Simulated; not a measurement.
# Cs2Ag2Re4, a composed functional: a self-consistent calculation at fixed positions

Program: an electronic-structure code (development build), plane waves with its own PAW datasets. The cell is a known structure type with other elements put in, at an estimated volume. It was generated, and needn't be a real material.

## Input

Lengths are in Å, energies in eV and positions fractional. Keys for the starting density, mixing and convergence are left out.

```yaml
crystal:
  lattice:
    - [0.0, 4.19129624, 0.0]
    - [9.11211032, -2.09564761, 0.0]
    - [0.0, 0.0, -5.44776011]
  atoms:
    - { symbol: Cs, position: [0.583, 0.166, 0.75], spin: 0.0 }
    - { symbol: Cs, position: [0.417, 0.834, 0.25], spin: 0.0 }
    - { symbol: Ag, position: [0.2, 0.4, 0.25], spin: 0.0 }
    - { symbol: Ag, position: [0.8, 0.6, 0.75], spin: 0.0 }
    - { symbol: Re, position: [0.929, 0.858, 0.75], spin: 2.0 }
    - { symbol: Re, position: [0.071, 0.142, 0.25], spin: -2.0 }
    - { symbol: Re, position: [0.22, 0.44, 0.75], spin: 2.0 }
    - { symbol: Re, position: [0.78, 0.56, 0.25], spin: -2.0 }
kpoints:
  mp_grid: { grid: [5, 2, 4], shift: [0.0, 0.5, 0.0] }
magnetization:
  spin_polarized: true
scf:
  occupations: { method: cold, width: 0.0744 }
hamiltonian:
  pseudopotentials: { kind: paw }
  xc:
    exchange: { pbe: { weight: 1.0, kappa: 0.46, mu: 0.1138 } }
    correlation: { pbe: 1.0 }
basis:
  ecutwfc: 420
```

## Result

- Free energy: -68910.4755 eV per cell, -8613.8094 eV per atom (its zero depends on the PAW datasets)
- Energy extrapolated to zero smearing: -68910.4775 eV per cell
- Valence electrons: 116
- k-points at the start of the run: 15
- Spin: collinear
- Total spin moment of the cell: about 0.0 μB

Electrons near each atom are the smooth valence density's integral over a sphere (radii in Å: Cs 1.40, Ag 1.40, Re 1.40). The spheres may overlap, only waves up to 11 Å⁻¹ are summed, and the values aren't ionic charges. The spin moments are the program's own, from other spheres that don't overlap.

| Atom | Electrons | Spin moment, μB |
|---|---|---|
| Cs 1 | 6.70 | -0.06 |
| Cs 2 | 6.70 | 0.06 |
| Ag 3 | 18.52 | -0.02 |
| Ag 4 | 18.52 | 0.02 |
| Re 5 | 13.26 | 2.02 |
| Re 6 | 13.26 | -2.02 |
| Re 7 | 13.29 | -1.47 |
| Re 8 | 13.29 | 1.47 |

Long-wave Fourier components of the smooth valence density, as its integral over the cell times exp(-iG·r), in electrons:

| h k l | d, Å | Re | Im |
|---|---|---|---|
| 0 1 0 | 9.112 | -29.8 | 0.00 |
| 0 1 1 | 4.676 | -18.6 | 0.00 |
| 0 1 -1 | 4.676 | 18.6 | 0.00 |
| 0 2 0 | 4.556 | 16.0 | 0.00 |
| 1 0 0 | 4.085 | 24.0 | 0.00 |
| 1 -1 0 | 4.085 | 24.0 | 0.00 |
| 0 2 1 | 3.495 | 1.79 | 0.00 |
| 0 2 -1 | 3.495 | -1.79 | 0.00 |
| 1 1 0 | 3.450 | -27.9 | 0.00 |
| 1 -2 0 | 3.450 | -27.9 | 0.00 |
| 1 0 1 | 3.268 | -18.9 | 0.00 |
| 1 0 -1 | 3.268 | 18.9 | 0.00 |
| 1 -1 1 | 3.268 | 18.9 | 0.00 |
| 1 -1 -1 | 3.268 | -18.9 | 0.00 |

This state isn't known to be the ground state.
